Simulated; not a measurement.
# W2C2, PBE with spin-orbit coupling: a self-consistent calculation at fixed positions

Program: an electronic-structure code (development build), plane waves with its own PAW datasets. The cell matches entry 2102271 of the Crystallography Open Database, at 1.026 times its volume per atom.

## Input

Lengths are in Å, energies in eV and positions fractional. Keys for the starting density, mixing and convergence are left out.

```yaml
crystal:
  lattice:
    - [2.92199296, 0.0, 0.0]
    - [-1.46099648, 2.53051811, 0.0]
    - [0.0, 0.0, 5.70743665]
  atoms:
    - { symbol: W, position: [0.0, 0.0, 0.0], spin: 1, spin_axis: [0.0, 0.0, 1.0] }
    - { symbol: W, position: [0.0, 0.0, 0.5], spin: 1, spin_axis: [0.0, 0.0, 1.0] }
    - { symbol: C, position: [0.66667, 0.33333, 0.25] }
    - { symbol: C, position: [0.66667, 0.33333, 0.75] }
kpoints:
  mp_grid: { grid: [7, 7, 3], shift: [0.0, 0.0, 0.0] }
magnetization:
  noncollinear: true
  spin_orbit: true
scf:
  occupations: { method: fermi_dirac, width: 0.1299 }
hamiltonian:
  pseudopotentials: { kind: paw_fr }
  xc: pbe
basis:
  ecutwfc: 420
```

## Result

- Free energy: -21321.3644 eV per cell, -5330.3411 eV per atom (its zero depends on the PAW datasets)
- Energy extrapolated to zero smearing: -21321.3439 eV per cell
- Valence electrons: 36
- k-points at the start of the run: 24
- Spin: spinor wavefunctions, with every site's spin moment under 0.01 μB

Electrons near each atom are the smooth valence density's integral over a sphere (radii in Å: W 1.40, C 1.06). The spheres may overlap, only waves up to 11 Å⁻¹ are summed, and the values aren't ionic charges.

| Atom | Electrons |
|---|---|
| W 1 | 12.92 |
| W 2 | 12.92 |
| C 3 | 4.06 |
| C 4 | 4.06 |

Long-wave Fourier components of the smooth valence density, as its integral over the cell times exp(-iG·r), in electrons:

| h k l | d, Å | Re | Im |
|---|---|---|---|
| 0 0 2 | 2.854 | 9.28 | 0.00 |
| 0 1 0 | 2.530 | 9.77 | -3.26 |
| 1 0 0 | 2.530 | 9.77 | 3.26 |
| 1 -1 0 | 2.530 | 9.77 | -3.26 |
| 0 1 2 | 1.893 | 7.93 | 1.86 |
| 0 1 -2 | 1.893 | 7.93 | 1.86 |
| 1 0 2 | 1.893 | 7.93 | -1.86 |
| 1 0 -2 | 1.893 | 7.93 | -1.86 |
| 1 -1 2 | 1.893 | 7.93 | 1.86 |
| 1 -1 -2 | 1.893 | 7.93 | 1.86 |
| 1 1 0 | 1.461 | 4.19 | 0.00 |
| 1 -2 0 | 1.461 | 4.19 | 0.00 |
| 2 -1 0 | 1.461 | 4.19 | 0.00 |
| 0 0 4 | 1.427 | 3.81 | 0.00 |

This state isn't known to be the ground state.
